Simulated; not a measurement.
# Al16N15, PBE: a self-consistent calculation at fixed positions

Program: an electronic-structure code (development build), plane waves with its own PAW datasets. The cell is a crystal's, with a point defect. It was generated, and needn't be a real material.

## Input

Lengths are in Å, energies in eV and positions fractional. Keys for the starting density, mixing and convergence are left out.

```yaml
crystal:
  lattice:
    - [-4.43967008, 4.43967008, 4.43967008]
    - [4.43967008, -4.43967008, 4.43967008]
    - [4.43967008, 4.43967008, -4.43967008]
  atoms:
    - { symbol: Al, position: [0.0, 0.0, 0.0], spin: 0.25 }
    - { symbol: Al, position: [0.0, 0.25, 0.75], spin: 0.25 }
    - { symbol: Al, position: [0.0, 0.5, 0.5] }
    - { symbol: Al, position: [0.0, 0.75, 0.25] }
    - { symbol: Al, position: [0.25, 0.0, 0.75], spin: 0.25 }
    - { symbol: Al, position: [0.25, 0.25, 0.5] }
    - { symbol: Al, position: [0.25, 0.5, 0.25] }
    - { symbol: Al, position: [0.25, 0.75, 0.0] }
    - { symbol: Al, position: [0.5, 0.0, 0.5] }
    - { symbol: Al, position: [0.5, 0.25, 0.25] }
    - { symbol: Al, position: [0.5, 0.5, 0.0] }
    - { symbol: Al, position: [0.5, 0.75, 0.75] }
    - { symbol: Al, position: [0.75, 0.0, 0.25] }
    - { symbol: Al, position: [0.75, 0.25, 0.0] }
    - { symbol: Al, position: [0.75, 0.5, 0.75] }
    - { symbol: Al, position: [0.75, 0.75, 0.5], spin: 0.25 }
    - { symbol: "N", position: [0.25, 0.25, 0.25] }
    - { symbol: "N", position: [0.25, 0.5, 0.0] }
    - { symbol: "N", position: [0.25, 0.75, 0.75] }
    - { symbol: "N", position: [0.25, 0.0, 0.5] }
    - { symbol: "N", position: [0.5, 0.25, 0.0] }
    - { symbol: "N", position: [0.5, 0.5, 0.75] }
    - { symbol: "N", position: [0.5, 0.75, 0.5] }
    - { symbol: "N", position: [0.5, 0.0, 0.25] }
    - { symbol: "N", position: [0.75, 0.25, 0.75] }
    - { symbol: "N", position: [0.75, 0.5, 0.5] }
    - { symbol: "N", position: [0.75, 0.75, 0.25] }
    - { symbol: "N", position: [0.75, 0.0, 0.0] }
    - { symbol: "N", position: [0.0, 0.25, 0.5] }
    - { symbol: "N", position: [0.0, 0.5, 0.25] }
    - { symbol: "N", position: [0.0, 0.75, 0.0] }
kpoints:
  mp_grid: { grid: [3, 3, 3], shift: [0.5, 0.5, 0.5] }
magnetization:
  spin_polarized: true
scf:
  occupations: { method: fermi_dirac, width: 0.0871 }
hamiltonian:
  pseudopotentials: { kind: paw }
  xc: pbe
basis:
  ecutwfc: 420
total_charge: 2
```

## Result

- Free energy: -14413.8029 eV per cell, -464.9614 eV per atom (its zero depends on the PAW datasets)
- Energy extrapolated to zero smearing: -14413.7116 eV per cell
- Valence electrons: 121
- k-points at the start of the run: 4
- Spin: collinear, with every site's spin moment under 0.01 μB

Electrons near each atom are the smooth valence density's integral over a sphere (radii in Å: Al 1.40, N 1.02). The spheres may overlap, only waves up to 11 Å⁻¹ are summed, and the values aren't ionic charges.

| Atom | Electrons |
|---|---|
| Al 1 | 2.77 |
| Al 2 | 2.77 |
| Al 3 | 3.16 |
| Al 4 | 3.16 |
| Al 5 | 2.77 |
| Al 6 | 3.16 |
| Al 7 | 3.16 |
| Al 8 | 3.16 |
| Al 9 | 3.16 |
| Al 10 | 3.16 |
| Al 11 | 3.16 |
| Al 12 | 3.16 |
| Al 13 | 3.16 |
| Al 14 | 3.16 |
| Al 15 | 3.16 |
| Al 16 | 2.77 |
| N 17 | 5.07 |
| N 18 | 5.07 |
| N 19 | 5.07 |
| N 20 | 5.07 |
| N 21 | 5.07 |
| N 22 | 5.08 |
| N 23 | 5.07 |
| N 24 | 5.08 |
| N 25 | 5.07 |
| N 26 | 5.07 |
| N 27 | 5.07 |
| N 28 | 5.07 |
| N 29 | 5.07 |
| N 30 | 5.08 |
| N 31 | 5.07 |

Long-wave Fourier components of the smooth valence density, as its integral over the cell times exp(-iG·r), in electrons:

| h k l | d, Å | Re | Im |
|---|---|---|---|
| 1 0 -1 | 6.279 | 0.00 | 4.79 |
| 1 -1 0 | 6.279 | -4.79 | 0.00 |
| 0 0 1 | 6.279 | 0.00 | -4.79 |
| 0 1 0 | 6.279 | -4.79 | 0.00 |
| 0 1 -1 | 6.279 | 0.00 | 4.79 |
| 1 0 0 | 6.279 | -4.79 | 0.00 |
| 1 1 -1 | 4.440 | 0.00 | 4.43 |
| 1 -1 1 | 4.440 | 0.00 | -4.43 |
| 1 -1 -1 | 4.440 | 0.00 | 4.43 |
| 1 0 -2 | 3.625 | 4.12 | -0.03 |
| 1 -2 0 | 3.625 | -4.12 | 0.03 |
| 2 -1 -1 | 3.625 | -0.03 | 4.12 |
| 0 1 1 | 3.625 | -0.03 | -4.12 |
| 0 1 -2 | 3.625 | 4.12 | -0.03 |

This state isn't known to be the ground state.
